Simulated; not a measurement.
# Ni5Eu, PBE: a self-consistent calculation at fixed positions

Program: an electronic-structure code (development build), plane waves with its own PAW datasets. The cell is a slab in vacuum. It was generated, and needn't be a real material.

## Input

Lengths are in Å, energies in eV and positions fractional. Keys for the starting density, mixing and convergence are left out.

```yaml
crystal:
  lattice:
    - [4.943571, 0.0, 0.0]
    - [0.018109, -3.841275, 0.0]
    - [0.0, 0.0, 11.086011]
  atoms:
    - { symbol: Ni, position: [0.505718, 0.018143, 0.195663] }
    - { symbol: Ni, position: [0.044385, 0.050103, 0.289113] }
    - { symbol: Eu, position: [0.039158, 0.106791, 0.046268] }
    - { symbol: Ni, position: [0.823411, 0.558552, 0.255048] }
    - { symbol: Ni, position: [0.613191, 0.561626, 0.03859] }
    - { symbol: Ni, position: [0.26292, 0.519379, 0.240525] }
kpoints:
  mp_grid: { grid: [4, 5, 1], shift: [0.0, 0.0, 0.0] }
magnetization:
  spin_polarized: false
scf:
  occupations: { method: fermi_dirac }
  lower_state_search: "off"
hamiltonian:
  pseudopotentials: { kind: paw }
  xc: pbe
basis:
  ecutwfc: 420
```

## Result

- Free energy: -37954.9471 eV per cell, -6325.8245 eV per atom (its zero depends on the PAW datasets)
- Energy extrapolated to zero smearing: -37954.3457 eV per cell
- Valence electrons: 107
- k-points at the start of the run: 11
- Spin: not polarised

Electrons near each atom are the smooth valence density's integral over a sphere (radii in Å: Ni 1.38, Eu 1.40). The spheres may overlap, only waves up to 11 Å⁻¹ are summed, and the values aren't ionic charges.

| Atom | Electrons |
|---|---|
| Ni 1 | 17.65 |
| Ni 2 | 17.86 |
| Eu 3 | 14.78 |
| Ni 4 | 17.80 |
| Ni 5 | 17.32 |
| Ni 6 | 17.94 |

Long-wave Fourier components of the smooth valence density, as its integral over the cell times exp(-iG·r), in electrons:

| h k l | d, Å | Re | Im |
|---|---|---|---|
| 0 0 1 | 11.086 | 34.5 | -77.6 |
| 0 0 2 | 5.543 | -33.7 | -19.0 |
| 1 0 0 | 4.944 | 5.81 | 1.88 |
| 1 0 1 | 4.515 | -12.8 | 0.61 |
| 1 0 -1 | 4.515 | -5.31 | 13.3 |
| 0 1 0 | 3.841 | -4.60 | -0.66 |
| 0 0 3 | 3.695 | 14.3 | 29.3 |
| 1 0 2 | 3.689 | -4.74 | 26.6 |
| 1 0 -2 | 3.689 | -9.96 | -4.67 |
| 0 1 1 | 3.630 | -3.44 | 0.93 |
| 0 1 -1 | 3.630 | -4.18 | -2.43 |
| 0 1 2 | 3.157 | -0.70 | -2.22 |
| 0 1 -2 | 3.157 | -0.49 | -2.18 |
| 1 1 0 | 3.040 | 2.47 | -21.3 |

This state isn't known to be the ground state.
